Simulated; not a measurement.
# Ce12Ru4, PBEsol: a self-consistent calculation at fixed positions

Program: an electronic-structure code (development build), plane waves with its own PAW datasets. The cell is strained, with displaced atoms. It was generated, and needn't be a real material.

## Input

Lengths are in Å, energies in eV and positions fractional. Keys for the starting density, mixing and convergence are left out.

```yaml
crystal:
  lattice:
    - [7.24608618, -0.03663211, 0.17916969]
    - [-0.04988988, 9.93045761, -0.10900259]
    - [0.15880838, -0.07094065, 6.41810266]
  atoms:
    - { symbol: Ce, position: [0.16875945, 0.06515901, 0.66696029] }
    - { symbol: Ce, position: [0.33047242, 0.93221024, 0.16424583] }
    - { symbol: Ce, position: [0.67315765, 0.43481837, 0.82655916] }
    - { symbol: Ce, position: [0.82987325, 0.56311941, 0.33283186] }
    - { symbol: Ce, position: [0.82785838, 0.93247489, 0.33024563] }
    - { symbol: Ce, position: [0.67498949, 0.06233175, 0.83473864] }
    - { symbol: Ce, position: [0.33069954, 0.56545511, 0.16792663] }
    - { symbol: Ce, position: [0.17598718, 0.43365601, 0.66680459] }
    - { symbol: Ce, position: [0.04453894, 0.24735689, 0.14643283] }
    - { symbol: Ce, position: [0.45286672, 0.7502164, 0.64509633] }
    - { symbol: Ce, position: [0.54759192, 0.2510258, 0.34987417] }
    - { symbol: Ce, position: [0.95480879, 0.74846014, 0.8580719] }
    - { symbol: Ru, position: [0.3726843, 0.25429352, 0.9637897] }
    - { symbol: Ru, position: [0.13240242, 0.75159146, 0.46297048] }
    - { symbol: Ru, position: [0.86987329, 0.24853113, 0.53022546] }
    - { symbol: Ru, position: [0.63096944, 0.75011247, 0.03877871] }
kpoints:
  mp_grid: { grid: [3, 2, 3], shift: [0.5, 0.0, 0.0] }
magnetization:
  spin_polarized: false
scf:
  occupations: { method: fermi_dirac }
  lower_state_search: "off"
hamiltonian:
  pseudopotentials: { kind: paw }
  xc: pbesol
basis:
  ecutwfc: 420
```

## Result

- Free energy: -101084.5632 eV per cell, -6317.7852 eV per atom (its zero depends on the PAW datasets)
- Energy extrapolated to zero smearing: -101083.3974 eV per cell
- Valence electrons: 208
- k-points at the start of the run: 10
- Spin: not polarised

Electrons near each atom are the smooth valence density's integral over a sphere (radii in Å: Ce 1.40, Ru 1.40). The spheres may overlap, only waves up to 11 Å⁻¹ are summed, and the values aren't ionic charges.

| Atom | Electrons |
|---|---|
| Ce 1 | 9.35 |
| Ce 2 | 9.38 |
| Ce 3 | 9.39 |
| Ce 4 | 9.35 |
| Ce 5 | 9.36 |
| Ce 6 | 9.37 |
| Ce 7 | 9.38 |
| Ce 8 | 9.35 |
| Ce 9 | 9.51 |
| Ce 10 | 9.44 |
| Ce 11 | 9.45 |
| Ce 12 | 9.50 |
| Ru 13 | 15.22 |
| Ru 14 | 15.23 |
| Ru 15 | 15.24 |
| Ru 16 | 15.25 |

Long-wave Fourier components of the smooth valence density, as its integral over the cell times exp(-iG·r), in electrons:

| h k l | d, Å | Re | Im |
|---|---|---|---|
| 0 1 0 | 9.928 | -0.16 | 0.31 |
| 1 0 0 | 7.239 | -0.20 | 0.36 |
| 0 0 1 | 6.411 | 0.18 | -1.08 |
| 1 -1 0 | 5.875 | 0.36 | 0.68 |
| 1 1 0 | 5.824 | 1.32 | 0.21 |
| 0 1 -1 | 5.440 | -8.45 | 0.59 |
| 0 1 1 | 5.333 | 8.68 | 0.22 |
| 0 2 0 | 4.964 | -41.2 | 1.22 |
| 1 0 1 | 4.921 | -30.8 | 0.22 |
| 1 0 -1 | 4.686 | -31.6 | 0.42 |
| 1 -1 1 | 4.450 | 31.1 | 0.46 |
| 1 1 1 | 4.370 | -31.2 | 0.96 |
| 1 1 -1 | 4.254 | -30.2 | 1.18 |
| 1 -1 -1 | 4.222 | 29.8 | -0.70 |

This state isn't known to be the ground state.
